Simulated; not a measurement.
# Cl, r2SCAN: a self-consistent calculation at fixed positions

Program: an electronic-structure code (development build), plane waves with its own PAW datasets. The system is an isolated atom, molecule or cluster in a periodic box.

## Input

Lengths are in Å, energies in eV and positions fractional. Keys for the starting density, mixing and convergence are left out.

```yaml
crystal:
  lattice:
    - [10.503059, 0.0, 0.0]
    - [0.0, 9.099401, 0.0]
    - [0.0, 0.0, 9.077944]
  atoms:
    - { symbol: Cl, position: [0.168528, 0.306407, 0.879623] }
kpoints:
  mp_grid: { grid: [1, 1, 1], shift: [0.0, 0.0, 0.0] }
magnetization:
  spin_polarized: false
scf:
  occupations: { method: cold, width: 0.0135 }
  lower_state_search: "off"
hamiltonian:
  pseudopotentials: { kind: paw }
  xc: r2scan
basis:
  ecutwfc: 500
```

## Result

- Free energy: -1081.5675 eV per cell, -1081.5675 eV per atom (its zero depends on the PAW datasets)
- Energy extrapolated to zero smearing: -1081.5664 eV per cell
- Valence electrons: 7
- k-points at the start of the run: 1
- Spin: not polarised

Electrons near each atom are the smooth valence density's integral over a sphere (radii in Å: Cl 1.28). The spheres may overlap, only waves up to 11 Å⁻¹ are summed, and the values aren't ionic charges.

| Atom | Electrons |
|---|---|
| Cl 1 | 5.83 |

Long-wave Fourier components of the smooth valence density, as its integral over the cell times exp(-iG·r), in electrons:

| h k l | d, Å | Re | Im |
|---|---|---|---|
| 1 0 0 | 10.503 | 3.22 | -5.74 |
| 0 1 0 | 9.099 | -2.24 | -6.05 |
| 0 0 1 | 9.078 | 4.69 | 4.43 |
| 1 1 0 | 6.877 | -5.99 | -0.95 |
| 1 -1 0 | 6.877 | 3.93 | 4.63 |
| 1 0 1 | 6.868 | 5.80 | -1.81 |
| 1 0 -1 | 6.868 | -1.47 | -5.89 |
| 0 1 1 | 6.427 | 2.33 | -5.47 |
| 0 1 -1 | 6.427 | -5.33 | -2.64 |
| 1 1 1 | 5.482 | -3.42 | -4.44 |
| 1 1 -1 | 5.482 | -4.63 | 3.16 |
| 1 -1 1 | 5.482 | -0.29 | 5.60 |
| 1 -1 -1 | 5.482 | 5.57 | 0.61 |
| 2 0 0 | 5.252 | -2.86 | -4.69 |

This state isn't known to be the ground state.
